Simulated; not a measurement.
# Tl2Se4In2, PBE: a self-consistent calculation at fixed positions

Program: an electronic-structure code (development build), plane waves with its own PAW datasets. The cell is a known structure type with other elements put in, then strained and with its atoms displaced. It was generated, and needn't be a real material.

## Input

Lengths are in Å, energies in eV and positions fractional. Keys for the starting density, mixing and convergence are left out.

```yaml
crystal:
  lattice:
    - [-0.026086, 0.143614, 6.972578]
    - [4.329116, -4.098996, 3.377212]
    - [4.221131, 3.964925, -3.410747]
  atoms:
    - { symbol: Tl, position: [0.213122, 0.037004, 0.986568] }
    - { symbol: Tl, position: [0.723521, 0.039786, 0.004722] }
    - { symbol: Se, position: [0.620849, 0.515861, 0.837301] }
    - { symbol: Se, position: [0.19965, 0.177687, 0.516714] }
    - { symbol: Se, position: [0.366904, 0.467409, 0.167997] }
    - { symbol: Se, position: [0.796033, 0.864789, 0.51121] }
    - { symbol: In, position: [0.718126, 0.540822, 0.510038] }
    - { symbol: In, position: [0.279082, 0.490662, 0.541622] }
kpoints:
  mp_grid: { grid: [4, 3, 3], shift: [0.0, 0.5, 0.5] }
magnetization:
  spin_polarized: false
scf:
  occupations: { method: fermi_dirac }
  lower_state_search: "off"
hamiltonian:
  pseudopotentials: { kind: paw }
  xc: pbe
basis:
  ecutwfc: 420
```

## Result

- Free energy: -55963.1016 eV per cell, -6995.3877 eV per atom (its zero depends on the PAW datasets)
- Energy extrapolated to zero smearing: -55963.1010 eV per cell
- Valence electrons: 116
- k-points at the start of the run: 19
- Spin: not polarised

Electrons near each atom are the smooth valence density's integral over a sphere (radii in Å: Tl 1.40, Se 1.40, In 1.40). The spheres may overlap, only waves up to 11 Å⁻¹ are summed, and the values aren't ionic charges.

| Atom | Electrons |
|---|---|
| Tl 1 | 11.11 |
| Tl 2 | 11.15 |
| Se 3 | 15.15 |
| Se 4 | 15.00 |
| Se 5 | 14.95 |
| Se 6 | 14.91 |
| In 7 | 11.45 |
| In 8 | 11.62 |

Long-wave Fourier components of the smooth valence density, as the integral over the cell of the density times exp(-iG·r), in electrons:

| h k l | d, Å | Re | Im |
|---|---|---|---|
| 0 1 0 | 6.013 | -13.2 | -6.61 |
| 0 0 1 | 5.825 | -14.1 | 6.29 |
| 1 0 0 | 5.425 | -14.6 | -0.54 |
| 1 0 -1 | 5.418 | 0.00 | -0.27 |
| 1 1 0 | 5.383 | 0.28 | 3.58 |
| 1 1 -1 | 5.200 | 6.98 | -1.62 |
| 0 1 1 | 4.273 | 6.10 | -6.24 |
| 0 1 -1 | 4.099 | 11.2 | -3.55 |
| 2 1 -1 | 3.484 | 12.2 | -0.54 |
| 1 -1 -1 | 3.401 | -29.2 | -6.58 |
| 1 -1 0 | 3.357 | 46.8 | 3.75 |
| 1 2 0 | 3.327 | -30.2 | 3.72 |
| 1 1 1 | 3.315 | 37.1 | -0.79 |
| 1 0 1 | 3.282 | -22.9 | -0.40 |

This state isn't known to be the ground state.
